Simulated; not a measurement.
# S2O8Ni2, LDA +U: a self-consistent calculation at fixed positions

Program: an electronic-structure code (development build), plane waves with its own PAW datasets. The cell is a known structure type with other elements put in, at an estimated volume. It was generated, and needn't be a real material.

## Input

Lengths are in Å, energies in eV and positions fractional. Keys for the starting density, mixing and convergence are left out.

```yaml
crystal:
  lattice:
    - [2.60201889, 3.97490959, 0.0]
    - [2.60201889, -3.97490959, 0.0]
    - [0.0, 0.0, -6.76613884]
  atoms:
    - { symbol: S, position: [0.35, 0.65, 0.75] }
    - { symbol: S, position: [0.65, 0.35, 0.25] }
    - { symbol: O, position: [0.25, 0.75, 0.942] }
    - { symbol: O, position: [0.75, 0.25, 0.442] }
    - { symbol: O, position: [0.75, 0.25, 0.058] }
    - { symbol: O, position: [0.25, 0.75, 0.558] }
    - { symbol: Ni, position: [0.0, 0.0, 0.0] }
    - { symbol: Ni, position: [0.0, 0.0, 0.5] }
    - { symbol: O, position: [0.719, 0.781, 0.75] }
    - { symbol: O, position: [0.281, 0.219, 0.25] }
    - { symbol: O, position: [0.781, 0.719, 0.25] }
    - { symbol: O, position: [0.219, 0.281, 0.75] }
kpoints:
  mp_grid: { grid: [4, 4, 3], shift: [0.5, 0.5, 0.0] }
magnetization:
  spin_polarized: false
scf:
  occupations: { method: fermi_dirac }
  lower_state_search: "off"
hamiltonian:
  pseudopotentials: { kind: paw }
  xc: lda
  hubbard: { projectors: atomic, sites: [{ species: Ni, l: d, u_eff: 6.54 }] }
basis:
  ecutwfc: 420
```

## Result

- Free energy: -17713.3688 eV per cell, -1476.1141 eV per atom (its zero depends on the PAW datasets)
- Energy extrapolated to zero smearing: -17713.3217 eV per cell
- Valence electrons: 96
- k-points at the start of the run: 12
- Spin: not polarised

Electrons near each atom are the smooth valence density's integral over a sphere (radii in Å: S 1.32, O 0.95, Ni 1.38). The spheres may overlap, only waves up to 11 Å⁻¹ are summed, and the values aren't ionic charges.

| Atom | Electrons |
|---|---|
| S 1 | 8.55 |
| S 2 | 8.55 |
| O 3 | 5.81 |
| O 4 | 5.81 |
| O 5 | 5.81 |
| O 6 | 5.81 |
| Ni 7 | 17.47 |
| Ni 8 | 17.47 |
| O 9 | 5.72 |
| O 10 | 5.72 |
| O 11 | 5.72 |
| O 12 | 5.72 |

Eigenvalues of the Hubbard occupation matrices (for one spin):

- Ni 7 3d: 0.37 0.97 0.99 1.00 1.00
- Ni 8 3d: 0.37 0.97 0.99 1.00 1.00

Long-wave Fourier components of the smooth valence density, as its integral over the cell times exp(-iG·r), in electrons:

| h k l | d, Å | Re | Im |
|---|---|---|---|
| 1 0 0 | 4.354 | 26.5 | 0.00 |
| 0 1 0 | 4.354 | 26.5 | 0.00 |
| 1 -1 0 | 3.975 | 26.3 | 0.00 |
| 1 0 1 | 3.662 | 11.7 | 0.00 |
| 1 0 -1 | 3.662 | -11.7 | 0.00 |
| 0 1 1 | 3.662 | -11.7 | 0.00 |
| 0 1 -1 | 3.662 | 11.7 | 0.00 |
| 1 -1 1 | 3.427 | -12.4 | 0.00 |
| 1 -1 -1 | 3.427 | 12.4 | 0.00 |
| 0 0 2 | 3.383 | 18.2 | 0.00 |
| 1 0 2 | 2.671 | 27.6 | 0.00 |
| 1 0 -2 | 2.671 | 27.6 | 0.00 |
| 0 1 2 | 2.671 | 27.6 | 0.00 |
| 0 1 -2 | 2.671 | 27.6 | 0.00 |

This state isn't known to be the ground state.
